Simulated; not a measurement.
# Se6As4, PBE: a self-consistent calculation at fixed positions

Program: an electronic-structure code (development build), plane waves with its own PAW datasets. The cell is a known structure type with other elements put in, at an estimated volume. It was generated, and needn't be a real material.

## Input

Lengths are in Å, energies in eV and positions fractional. Keys for the starting density, mixing and convergence are left out.

```yaml
crystal:
  lattice:
    - [0.0, 3.801743, 0.0]
    - [6.803944, -1.900872, 0.0]
    - [0.816616, 0.0, -9.333944]
  atoms:
    - { symbol: Se, position: [0.375, 0.75, 0.966] }
    - { symbol: Se, position: [0.625, 0.25, 0.034] }
    - { symbol: Se, position: [0.78, 0.56, 0.663] }
    - { symbol: Se, position: [0.22, 0.44, 0.337] }
    - { symbol: As, position: [0.615, 0.23, 0.555] }
    - { symbol: As, position: [0.385, 0.77, 0.445] }
    - { symbol: Se, position: [0.032, 0.064, 0.718] }
    - { symbol: Se, position: [0.968, 0.936, 0.282] }
    - { symbol: As, position: [0.205, 0.41, 0.855] }
    - { symbol: As, position: [0.795, 0.59, 0.145] }
kpoints:
  mp_grid: { grid: [5, 3, 2], shift: [0.5, 0.5, 0.5] }
magnetization:
  spin_polarized: false
scf:
  occupations: { method: fermi_dirac, width: 0.038 }
  lower_state_search: "off"
hamiltonian:
  pseudopotentials: { kind: paw }
  xc: pbe
basis:
  ecutwfc: 420
```

## Result

- Free energy: -52239.9869 eV per cell, -5223.9987 eV per atom (its zero depends on the PAW datasets)
- Energy extrapolated to zero smearing: -52239.9869 eV per cell
- Valence electrons: 156
- k-points at the start of the run: 15
- Spin: not polarised

Electrons near each atom are the smooth valence density's integral over a sphere (radii in Å: Se 1.40, As 1.40). The spheres may overlap, only waves up to 11 Å⁻¹ are summed, and the values aren't ionic charges.

| Atom | Electrons |
|---|---|
| Se 1 | 14.89 |
| Se 2 | 14.89 |
| Se 3 | 14.93 |
| Se 4 | 14.93 |
| As 5 | 13.76 |
| As 6 | 13.76 |
| Se 7 | 14.87 |
| Se 8 | 14.87 |
| As 9 | 13.78 |
| As 10 | 13.78 |

Long-wave Fourier components of the smooth valence density, as the integral over the cell of the density times exp(-iG·r), in electrons:

| h k l | d, Å | Re | Im |
|---|---|---|---|
| 0 0 1 | 9.334 | -1.42 | 0.00 |
| 0 1 0 | 6.778 | -19.8 | 0.00 |
| 0 1 1 | 5.727 | 7.67 | 0.00 |
| 0 1 -1 | 5.271 | -23.4 | 0.00 |
| 0 0 2 | 4.667 | 0.33 | 0.00 |
| 0 1 2 | 4.011 | -12.1 | 0.00 |
| 0 1 -2 | 3.696 | 5.04 | 0.00 |
| 1 0 0 | 3.660 | 0.71 | 0.00 |
| 1 -1 0 | 3.660 | 0.71 | 0.00 |
| 1 0 1 | 3.435 | -4.26 | 0.00 |
| 1 -1 -1 | 3.435 | -4.25 | 0.00 |
| 0 2 0 | 3.389 | -1.78 | 0.00 |
| 1 0 -1 | 3.381 | -4.20 | 0.00 |
| 1 -1 1 | 3.381 | -4.20 | 0.00 |

This state isn't known to be the ground state.
